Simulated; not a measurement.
# Co6MgP4, RPBE: a self-consistent calculation at fixed positions

Program: an electronic-structure code (development build), plane waves with its own PAW datasets. The cell is strained, with displaced atoms. It was generated, and needn't be a real material.

## Input

Lengths are in Å, energies in eV and positions fractional. Keys for the starting density, mixing and convergence are left out.

```yaml
crystal:
  lattice:
    - [3.24703, 5.665791, -0.032822]
    - [-3.290521, 5.6909, 0.013676]
    - [-0.02378, -0.005653, 3.312116]
  atoms:
    - { symbol: Co, position: [0.532177, 0.926266, 0.000514] }
    - { symbol: Co, position: [0.928008, 0.54003, 0.990402] }
    - { symbol: Co, position: [0.536889, 0.537056, 0.007088] }
    - { symbol: Co, position: [0.200644, 0.608155, 0.51874] }
    - { symbol: Co, position: [0.605788, 0.202009, 0.503093] }
    - { symbol: Co, position: [0.201084, 0.195788, 0.520399] }
    - { symbol: Mg, position: [0.006131, 0.992278, 0.003215] }
    - { symbol: P, position: [0.82415, 0.361071, 0.484321] }
    - { symbol: P, position: [0.364244, 0.815404, 0.511939] }
    - { symbol: P, position: [0.815856, 0.822527, 0.492715] }
    - { symbol: P, position: [0.324244, 0.340744, 0.019205] }
kpoints:
  mp_grid: { grid: [3, 3, 5], shift: [0.0, 0.0, 0.0] }
magnetization:
  spin_polarized: false
scf:
  occupations: { method: fermi_dirac, width: 0.0172 }
  lower_state_search: "off"
hamiltonian:
  pseudopotentials: { kind: paw }
  xc: rpbe
basis:
  ecutwfc: 420
```

## Result

- Free energy: -35754.5484 eV per cell, -3250.4135 eV per atom (its zero depends on the PAW datasets)
- Energy extrapolated to zero smearing: -35754.5427 eV per cell
- Valence electrons: 132
- k-points at the start of the run: 23
- Spin: not polarised

Electrons near each atom are the smooth valence density's integral over a sphere (radii in Å: Co 1.39, Mg 1.40, P 1.39). The spheres may overlap, only waves up to 11 Å⁻¹ are summed, and the values aren't ionic charges.

| Atom | Electrons |
|---|---|
| Co 1 | 17.38 |
| Co 2 | 17.41 |
| Co 3 | 17.41 |
| Co 4 | 17.64 |
| Co 5 | 17.52 |
| Co 6 | 17.59 |
| Mg 7 | 9.21 |
| P 8 | 5.32 |
| P 9 | 5.42 |
| P 10 | 5.28 |
| P 11 | 5.53 |

Long-wave Fourier components of the smooth valence density, as its integral over the cell times exp(-iG·r), in electrons:

| h k l | d, Å | Re | Im |
|---|---|---|---|
| 0 1 0 | 5.684 | -11.0 | -4.08 |
| 1 1 0 | 5.678 | -9.96 | 4.88 |
| 1 0 0 | 5.647 | -11.2 | -6.23 |
| 0 0 1 | 3.312 | 3.20 | 3.13 |
| 1 2 0 | 3.287 | -8.63 | -0.55 |
| 1 -1 0 | 3.268 | -8.48 | -1.25 |
| 2 1 0 | 3.265 | -8.82 | 1.03 |
| 0 1 1 | 2.875 | -5.03 | 23.7 |
| 1 0 -1 | 2.874 | -7.62 | 21.3 |
| 1 1 -1 | 2.865 | -5.73 | -21.8 |
| 1 1 1 | 2.857 | -6.78 | -25.4 |
| 0 1 -1 | 2.848 | -5.84 | 25.0 |
| 0 2 0 | 2.842 | 15.9 | -22.4 |
| 1 0 1 | 2.839 | -2.19 | 24.7 |

This state isn't known to be the ground state.
